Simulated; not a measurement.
# Mn2As2Sb2, PBE: a self-consistent calculation at fixed positions

Program: an electronic-structure code (development build), plane waves with its own PAW datasets. The cell is a known structure type with other elements put in, then strained and with its atoms displaced. It was generated, and needn't be a real material.

## Input

Lengths are in Å, energies in eV and positions fractional. Keys for the starting density, mixing and convergence are left out.

```yaml
crystal:
  lattice:
    - [-0.000291, 5.003336, -0.006608]
    - [3.405385, -0.000198, -0.008498]
    - [1.717762, 2.509622, -6.08665]
  atoms:
    - { symbol: Mn, position: [0.127625, 0.626107, 0.759822] }
    - { symbol: Mn, position: [0.882986, 0.381452, 0.2421] }
    - { symbol: As, position: [0.254077, 0.001405, 0.001639] }
    - { symbol: As, position: [0.741386, 0.004414, 0.004303] }
    - { symbol: Sb, position: [0.291418, 0.294734, 0.424419] }
    - { symbol: Sb, position: [0.710085, 0.6952, 0.590039] }
kpoints:
  mp_grid: { grid: [4, 6, 3], shift: [0.0, 0.0, 0.0] }
magnetization:
  spin_polarized: false
scf:
  occupations: { method: cold, width: 0.0382 }
  lower_state_search: "off"
hamiltonian:
  pseudopotentials: { kind: paw }
  xc: pbe
basis:
  ecutwfc: 420
```

## Result

- Free energy: -30478.0761 eV per cell, -5079.6793 eV per atom (its zero depends on the PAW datasets)
- Energy extrapolated to zero smearing: -30478.0757 eV per cell
- Valence electrons: 90
- k-points at the start of the run: 38
- Spin: not polarised

Electrons near each atom are the smooth valence density's integral over a sphere (radii in Å: Mn 1.40, As 1.40, Sb 1.40). The spheres may overlap, only waves up to 11 Å⁻¹ are summed, and the values aren't ionic charges.

| Atom | Electrons |
|---|---|
| Mn 1 | 14.77 |
| Mn 2 | 14.71 |
| As 3 | 14.26 |
| As 4 | 14.23 |
| Sb 5 | 13.20 |
| Sb 6 | 13.19 |

Long-wave Fourier components of the smooth valence density, as its integral over the cell times exp(-iG·r), in electrons:

| h k l | d, Å | Re | Im |
|---|---|---|---|
| 0 0 1 | 6.079 | 5.89 | 0.51 |
| 1 0 1 | 4.631 | 11.8 | -0.42 |
| 1 0 0 | 4.623 | 11.4 | -0.60 |
| 0 1 1 | 3.283 | 1.05 | -0.25 |
| 0 1 0 | 3.275 | -0.52 | -0.19 |
| 1 0 2 | 3.153 | -1.28 | -0.60 |
| 1 0 -1 | 3.145 | -2.24 | 0.88 |
| 0 0 2 | 3.039 | 8.27 | -1.33 |
| 1 -1 0 | 2.815 | -4.22 | -0.45 |
| 1 1 1 | 2.815 | -3.63 | 0.97 |
| 0 1 2 | 2.614 | 40.7 | -2.06 |
| 0 1 -1 | 2.601 | 42.0 | 0.67 |
| 1 1 2 | 2.560 | -15.3 | 0.97 |
| 1 -1 -1 | 2.557 | -15.8 | -0.16 |

This state isn't known to be the ground state.
